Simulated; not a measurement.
# IO3KYRh3B, r2SCAN: a self-consistent calculation at fixed positions

Program: an electronic-structure code (development build), plane waves with its own PAW datasets. The cell is a stack of two films. It was generated, and needn't be a real material.

## Input

Lengths are in Å, energies in eV and positions fractional. Keys for the starting density, mixing and convergence are left out.

```yaml
crystal:
  lattice:
    - [4.292147, 0.060939, 0.016471]
    - [0.091464, 4.365704, 0.03534]
    - [0.036014, 0.077018, 9.563633]
  atoms:
    - { symbol: I, position: [0.358718, 0.313858, 0.373615] }
    - { symbol: O, position: [0.964456, 0.346995, 0.388044] }
    - { symbol: O, position: [0.391369, 0.928289, 0.400654] }
    - { symbol: O, position: [0.395198, 0.356101, 0.170026] }
    - { symbol: K, position: [0.859777, 0.803598, 0.125165] }
    - { symbol: "Y", position: [0.841067, 0.242259, 0.636802] }
    - { symbol: Rh, position: [0.337647, 0.236946, 0.848613] }
    - { symbol: Rh, position: [0.363221, 0.743107, 0.646846] }
    - { symbol: Rh, position: [0.828382, 0.744674, 0.838961] }
    - { symbol: B, position: [0.344597, 0.754985, 0.833584] }
kpoints:
  mp_grid: { grid: [4, 4, 2], shift: [0.0, 0.0, 0.0] }
magnetization:
  spin_polarized: false
scf:
  occupations: { method: cold, width: 0.0513 }
  lower_state_search: "off"
hamiltonian:
  pseudopotentials: { kind: paw }
  xc: r2scan
total_charge: -1
basis:
  ecutwfc: 500
```

## Result

- Free energy: -34023.1943 eV per cell, -3402.3194 eV per atom (its zero depends on the PAW datasets)
- Energy extrapolated to zero smearing: -34023.1936 eV per cell
- Valence electrons: 110
- k-points at the start of the run: 20
- Spin: not polarised

Electrons near each atom are the smooth valence density's integral over a sphere (radii in Å: I 1.40, O 0.95, K 1.40, Y 1.40, Rh 1.40, B 1.15). The spheres may overlap, only waves up to 11 Å⁻¹ are summed, and the values aren't ionic charges.

| Atom | Electrons |
|---|---|
| I 1 | 16.63 |
| O 2 | 5.95 |
| O 3 | 5.91 |
| O 4 | 5.63 |
| K 5 | 7.88 |
| Y 6 | 8.94 |
| Rh 7 | 16.30 |
| Rh 8 | 16.65 |
| Rh 9 | 16.47 |
| B 10 | 3.54 |

Long-wave Fourier components of the smooth valence density, as its integral over the cell times exp(-iG·r), in electrons:

| h k l | d, Å | Re | Im |
|---|---|---|---|
| 0 0 1 | 9.562 | -8.45 | 20.4 |
| 0 0 2 | 4.781 | -17.5 | 18.7 |
| 0 1 0 | 4.364 | -3.99 | -3.34 |
| 1 0 0 | 4.290 | -13.7 | -15.4 |
| 0 1 1 | 3.994 | -13.6 | 12.6 |
| 0 1 -1 | 3.946 | 18.2 | 3.89 |
| 1 0 1 | 3.925 | 3.98 | 11.3 |
| 1 0 -1 | 3.904 | 10.0 | 10.9 |
| 0 1 2 | 3.249 | 20.4 | -3.35 |
| 1 0 2 | 3.204 | 12.3 | -1.21 |
| 0 1 -2 | 3.198 | -15.4 | -0.94 |
| 0 0 3 | 3.188 | -5.24 | -7.63 |
| 1 0 -2 | 3.182 | -5.71 | 4.98 |
| 1 1 0 | 3.114 | -16.3 | 9.17 |

This state isn't known to be the ground state.
